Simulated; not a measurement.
# PrSi2Os2, r2SCAN: a self-consistent calculation at fixed positions

Program: an electronic-structure code (development build), plane waves with its own PAW datasets. The cell is strained, with displaced atoms. It was generated, and needn't be a real material.

## Input

Lengths are in Å, energies in eV and positions fractional. Keys for the starting density, mixing and convergence are left out.

```yaml
crystal:
  lattice:
    - [0.021029, 4.14318, -0.051549]
    - [4.214965, 0.021029, -0.003077]
    - [2.121651, 2.143334, -4.995378]
  atoms:
    - { symbol: Pr, position: [0.014194, 0.969342, 0.989867] }
    - { symbol: Si, position: [0.403041, 0.346906, 0.320577] }
    - { symbol: Si, position: [0.6324, 0.628331, 0.73699] }
    - { symbol: Os, position: [0.79513, 0.256513, 0.499823] }
    - { symbol: Os, position: [0.283287, 0.787417, 0.467511] }
kpoints:
  mp_grid: { grid: [5, 5, 4], shift: [0.0, 0.0, 0.5] }
magnetization:
  spin_polarized: false
scf:
  occupations: { method: gaussian, width: 0.1778 }
  lower_state_search: standard
hamiltonian:
  pseudopotentials: { kind: paw }
  xc: r2scan
basis:
  ecutwfc: 500
```

## Result

- Free energy: -31023.6148 eV per cell, -6204.7230 eV per atom (its zero depends on the PAW datasets)
- Energy extrapolated to zero smearing: -31023.5350 eV per cell
- Valence electrons: 53
- k-points at the start of the run: 50
- Spin: not polarised

Electrons near each atom are the smooth valence density's integral over a sphere (radii in Å: Pr 1.40, Si 1.40, Os 1.40). The spheres may overlap, only waves up to 11 Å⁻¹ are summed, and the values aren't ionic charges.

| Atom | Electrons |
|---|---|
| Pr 1 | 10.39 |
| Si 2 | 4.70 |
| Si 3 | 3.85 |
| Os 4 | 15.32 |
| Os 5 | 15.31 |

Long-wave Fourier components of the smooth valence density, as the integral over the cell of the density times exp(-iG·r), in electrons:

| h k l | d, Å | Re | Im |
|---|---|---|---|
| 0 0 1 | 4.967 | -17.7 | -1.85 |
| 0 1 1 | 3.882 | 5.24 | 2.19 |
| 0 1 0 | 3.878 | 7.24 | 0.97 |
| 1 0 1 | 3.857 | 2.83 | 0.76 |
| 1 0 0 | 3.790 | 5.40 | -0.55 |
| 1 1 1 | 2.969 | -10.0 | 5.57 |
| 1 -1 0 | 2.940 | -10.5 | 0.00 |
| 1 0 2 | 2.618 | 9.35 | -0.62 |
| 0 1 2 | 2.605 | 3.75 | 0.94 |
| 0 1 -1 | 2.602 | 2.57 | 1.63 |
| 1 1 2 | 2.570 | 18.4 | -1.49 |
| 1 0 -1 | 2.556 | 6.16 | -0.92 |
| 1 -1 1 | 2.548 | 18.3 | -0.80 |
| 1 1 0 | 2.528 | 17.8 | -5.12 |

This state isn't known to be the ground state. Spin polarisation was switched off, and a magnetic state may lie much lower.
